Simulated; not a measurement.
# AuPt, HSE06: a self-consistent calculation at fixed positions

Program: an electronic-structure code (development build), plane waves with its own PAW datasets. The cell is a known structure type with other elements put in, at an estimated volume. It was generated, and needn't be a real material.

## Input

Lengths are in Å, energies in eV and positions fractional. Keys for the starting density, mixing and convergence are left out.

```yaml
crystal:
  lattice:
    - [0.0, 2.471121, 2.471121]
    - [2.471121, 0.0, 2.471121]
    - [2.471121, 2.471121, 0.0]
  atoms:
    - { symbol: Au, position: [0.0, 0.0, 0.0] }
    - { symbol: Pt, position: [0.5, 0.5, 0.5] }
kpoints:
  mp_grid: { grid: [4, 4, 4], shift: [0, 0, 0] }
magnetization:
  spin_polarized: false
scf:
  occupations: { method: fermi_dirac }
hamiltonian:
  pseudopotentials: { kind: paw }
  xc: hse06
basis:
  ecutwfc: 420
```

## Result

The hybrid ran on the mesh above. Its free energy and density were then corrected to a 6×6×6 mesh, by adding the change that a PBE run showed between the two meshes.

- Free energy: -25675.2525 eV per cell, -12837.6263 eV per atom (its zero depends on the PAW datasets)
- Valence electrons: 37
- k-points at the start of the run: 8
- Spin: not polarised

Electrons near each atom are the smooth valence density's integral over a sphere (radii in Å: Au 1.40, Pt 1.40). The spheres may overlap, only waves up to 11 Å⁻¹ are summed, and the values aren't ionic charges.

| Atom | Electrons |
|---|---|
| Au 1 | 18.51 |
| Pt 2 | 17.54 |

Long-wave Fourier components of the smooth valence density, as its integral over the cell times exp(-iG·r), in electrons:

| h k l | d, Å | Re | Im |
|---|---|---|---|
| 0 0 1 | 2.853 | 0.80 | 0.00 |
| 0 1 0 | 2.853 | 0.80 | 0.00 |
| 1 0 0 | 2.853 | 0.80 | 0.00 |
| 1 1 1 | 2.853 | 0.80 | 0.00 |
| 0 1 1 | 2.471 | 18.3 | 0.00 |
| 1 0 1 | 2.471 | 18.3 | 0.00 |
| 1 1 0 | 2.471 | 18.3 | 0.00 |
| 0 1 -1 | 1.747 | 10.4 | 0.00 |
| 1 0 -1 | 1.747 | 10.4 | 0.00 |
| 1 1 2 | 1.747 | 10.4 | 0.00 |
| 1 2 1 | 1.747 | 10.4 | 0.00 |
| 1 -1 0 | 1.747 | 10.4 | 0.00 |
| 2 1 1 | 1.747 | 10.4 | 0.00 |
| 0 1 2 | 1.490 | 0.43 | 0.00 |

This state isn't known to be the ground state.
